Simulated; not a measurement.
# CdLa2NiO5, PBE: a self-consistent calculation at fixed positions

Program: an electronic-structure code (development build), plane waves with its own PAW datasets. The cell is a known structure type with other elements put in, at an estimated volume. It was generated, and needn't be a real material.

## Input

Lengths are in Å, energies in eV and positions fractional. Keys for the starting density, mixing and convergence are left out.

```yaml
crystal:
  lattice:
    - [0.0, 5.820215, 0.0]
    - [3.756845, 0.0, 0.0]
    - [1.878422, 2.910107, -5.714741]
  atoms:
    - { symbol: Cd, position: [0.0, 0.0, 0.0] }
    - { symbol: La, position: [0.7023, 0.2023, 0.5954] }
    - { symbol: La, position: [0.2977, 0.7977, 0.4046] }
    - { symbol: Ni, position: [0.5, 0.5, 0.0] }
    - { symbol: O, position: [0.112, 0.356, 0.288] }
    - { symbol: O, position: [0.6, 0.356, 0.288] }
    - { symbol: O, position: [0.888, 0.644, 0.712] }
    - { symbol: O, position: [0.4, 0.644, 0.712] }
    - { symbol: O, position: [0.5, 0.0, 0.0] }
kpoints:
  mp_grid: { grid: [4, 5, 3], shift: [0.0, 0.0, 0.5] }
magnetization:
  spin_polarized: false
scf:
  occupations: { method: fermi_dirac, width: 0.064 }
  lower_state_search: "off"
hamiltonian:
  pseudopotentials: { kind: paw }
  xc: pbe
basis:
  ecutwfc: 420
```

## Result

- Free energy: -29436.4521 eV per cell, -3270.7169 eV per atom (its zero depends on the PAW datasets)
- Energy extrapolated to zero smearing: -29436.4024 eV per cell
- Valence electrons: 90
- k-points at the start of the run: 31
- Spin: not polarised

Electrons near each atom are the smooth valence density's integral over a sphere (radii in Å: Cd 1.40, La 1.40, Ni 1.38, O 0.95). The spheres may overlap, only waves up to 11 Å⁻¹ are summed, and the values aren't ionic charges.

| Atom | Electrons |
|---|---|
| Cd 1 | 18.34 |
| La 2 | 8.49 |
| La 3 | 8.49 |
| Ni 4 | 18.07 |
| O 5 | 5.64 |
| O 6 | 5.64 |
| O 7 | 5.64 |
| O 8 | 5.64 |
| O 9 | 5.76 |

Long-wave Fourier components of the smooth valence density, as its integral over the cell times exp(-iG·r), in electrons:

| h k l | d, Å | Re | Im |
|---|---|---|---|
| 0 0 1 | 5.715 | 21.0 | 0.00 |
| 1 0 0 | 5.186 | -9.49 | 0.00 |
| 1 0 1 | 5.186 | -9.49 | 0.00 |
| 0 1 0 | 3.569 | -3.94 | 0.00 |
| 0 1 1 | 3.569 | -3.94 | 0.00 |
| 1 0 -1 | 3.188 | 3.19 | 0.00 |
| 1 0 2 | 3.188 | 3.19 | 0.00 |
| 1 -1 0 | 3.156 | 14.7 | 0.00 |
| 1 1 1 | 3.156 | 14.7 | 0.00 |
| 2 0 1 | 2.910 | 20.9 | 0.00 |
| 0 0 2 | 2.857 | 17.7 | 0.00 |
| 1 1 0 | 2.763 | 27.1 | 0.00 |
| 1 -1 1 | 2.763 | 27.1 | 0.00 |
| 1 -1 -1 | 2.763 | 27.1 | 0.00 |

This state isn't known to be the ground state.
